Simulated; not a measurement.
# BrSmBi2O4, r2SCAN +U: a self-consistent calculation at fixed positions

Program: an electronic-structure code (development build), plane waves with its own PAW datasets. The cell matches entry 1526512 of the Crystallography Open Database, at 1.032 times its volume per atom.

## Input

Lengths are in Å, energies in eV and positions fractional. Keys for the starting density, mixing and convergence are left out.

```yaml
crystal:
  lattice:
    - [3.94926353, 0.0, 0.0]
    - [0.0, 3.94926353, 0.0]
    - [0.0, 0.0, 9.29012612]
  symmetry: { detect: false, time_reversal: true }
  atoms:
    - { symbol: Br, position: [0.0, 0.0, 0.5] }
    - { symbol: Sm, position: [0.0, 0.0, 0.0], spin: 5.0 }
    - { symbol: Bi, position: [0.5, 0.5, 0.7256] }
    - { symbol: Bi, position: [0.5, 0.5, 0.2744] }
    - { symbol: O, position: [0.5, 0.0, 0.841] }
    - { symbol: O, position: [0.0, 0.5, 0.841] }
    - { symbol: O, position: [0.5, 0.0, 0.159] }
    - { symbol: O, position: [0.0, 0.5, 0.159] }
kpoints:
  mp_grid: { grid: [5, 5, 2], shift: [0.0, 0.0, 0.0] }
magnetization:
  spin_polarized: true
scf:
  occupations: { method: fermi_dirac }
  lower_state_search: standard
hamiltonian:
  pseudopotentials: { kind: paw }
  xc: r2scan
  hubbard:
    projectors: all-electron-ortho-atomic
    sites: [{ species: Sm, l: f, u: 4.37, j: 0.9 }]
basis:
  ecutwfc: 500
```

## Result

- Free energy: -38153.5696 eV per cell, -4769.1962 eV per atom (its zero depends on the PAW datasets)
- Energy extrapolated to zero smearing: -38153.5696 eV per cell
- Valence electrons: 77
- k-points at the start of the run: 26
- Spin: collinear
- Total spin moment of the cell: about 5.0 μB

Electrons near each atom are the smooth valence density's integral over a sphere (radii in Å: Br 1.40, Sm 1.40, Bi 1.40, O 0.95). The spheres may overlap, only waves up to 11 Å⁻¹ are summed, and the values aren't ionic charges. The spin moments are the program's own, from other spheres that don't overlap.

| Atom | Electrons | Spin moment, μB |
|---|---|---|
| Br 1 | 6.09 | 0.00 |
| Sm 2 | 13.53 | 4.94 |
| Bi 3 | 12.67 | 0.00 |
| Bi 4 | 12.67 | 0.00 |
| O 5 | 5.71 | -0.02 |
| O 6 | 5.71 | -0.02 |
| O 7 | 5.71 | -0.02 |
| O 8 | 5.71 | -0.02 |

Eigenvalues of the Hubbard occupation matrices (spin up; spin down):

- Sm 2 4f: 0.02 0.05 1.00 1.00 1.00 1.00 1.00; 0.00 0.00 0.00 0.01 0.01 0.01 0.03

Long-wave Fourier components of the smooth valence density, as its integral over the cell times exp(-iG·r), in electrons:

| h k l | d, Å | Re | Im |
|---|---|---|---|
| 0 0 1 | 9.290 | 16.7 | 0.00 |
| 0 0 2 | 4.645 | -13.2 | 0.00 |
| 0 1 0 | 3.949 | -4.64 | 0.00 |
| 1 0 0 | 3.949 | -4.65 | 0.00 |
| 0 1 1 | 3.635 | 9.22 | 0.00 |
| 0 1 -1 | 3.635 | 9.22 | 0.00 |
| 1 0 1 | 3.635 | 9.22 | 0.00 |
| 1 0 -1 | 3.635 | 9.21 | 0.00 |
| 0 0 3 | 3.097 | -5.33 | 0.00 |
| 0 1 2 | 3.009 | 26.5 | 0.00 |
| 0 1 -2 | 3.009 | 26.5 | 0.00 |
| 1 0 2 | 3.009 | 26.5 | 0.00 |
| 1 0 -2 | 3.009 | 26.5 | 0.00 |
| 1 1 0 | 2.793 | 7.61 | 0.00 |

This state isn't known to be the ground state. An open f shell has many self-consistent states, and a run often ends in a higher one.
